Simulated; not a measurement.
# I, revPBE: a self-consistent calculation at fixed positions

Program: an electronic-structure code (development build), plane waves with its own PAW datasets. The system is an isolated atom, molecule or cluster in a periodic box.

## Input

Lengths are in Å, energies in eV and positions fractional. Keys for the starting density, mixing and convergence are left out.

```yaml
crystal:
  lattice:
    - [11.286307, 0.0, 0.0]
    - [0.0, 9.870396, 0.0]
    - [0.0, 0.0, 8.67232]
  atoms:
    - { symbol: I, position: [0.961133, 0.66518, 0.82609] }
kpoints:
  mp_grid: { grid: [1, 1, 1], shift: [0.0, 0.0, 0.0] }
magnetization:
  spin_polarized: false
scf:
  occupations: { method: fermi_dirac, width: 0.018 }
  lower_state_search: "off"
hamiltonian:
  pseudopotentials: { kind: paw }
  xc: revpbe
basis:
  ecutwfc: 420
```

## Result

- Free energy: -7518.1915 eV per cell, -7518.1915 eV per atom (its zero depends on the PAW datasets)
- Energy extrapolated to zero smearing: -7518.1671 eV per cell
- Valence electrons: 17
- k-points at the start of the run: 1
- Spin: not polarised

Electrons near each atom are the smooth valence density's integral over a sphere (radii in Å: I 1.40). The spheres may overlap, only waves up to 11 Å⁻¹ are summed, and the values aren't ionic charges.

| Atom | Electrons |
|---|---|
| I 1 | 14.89 |

Long-wave Fourier components of the smooth valence density, as its integral over the cell times exp(-iG·r), in electrons:

| h k l | d, Å | Re | Im |
|---|---|---|---|
| 1 0 0 | 11.286 | 15.8 | 3.93 |
| 0 1 0 | 9.870 | -8.14 | 13.8 |
| 0 0 1 | 8.672 | 7.25 | 14.0 |
| 1 1 0 | 7.430 | -10.8 | 10.9 |
| 1 -1 0 | 7.430 | -4.37 | -14.7 |
| 1 0 1 | 6.877 | 3.50 | 14.7 |
| 1 0 -1 | 6.877 | 9.98 | -11.3 |
| 0 1 1 | 6.515 | -14.9 | -0.82 |
| 0 1 -1 | 6.515 | 7.92 | 12.6 |
| 2 0 0 | 5.643 | 12.6 | 6.72 |
| 1 1 1 | 5.642 | -13.7 | -4.22 |
| 1 1 -1 | 5.642 | 4.44 | 13.6 |
| 1 -1 1 | 5.642 | 10.3 | -9.93 |
| 1 -1 -1 | 5.642 | -14.1 | -2.69 |

This state isn't known to be the ground state.
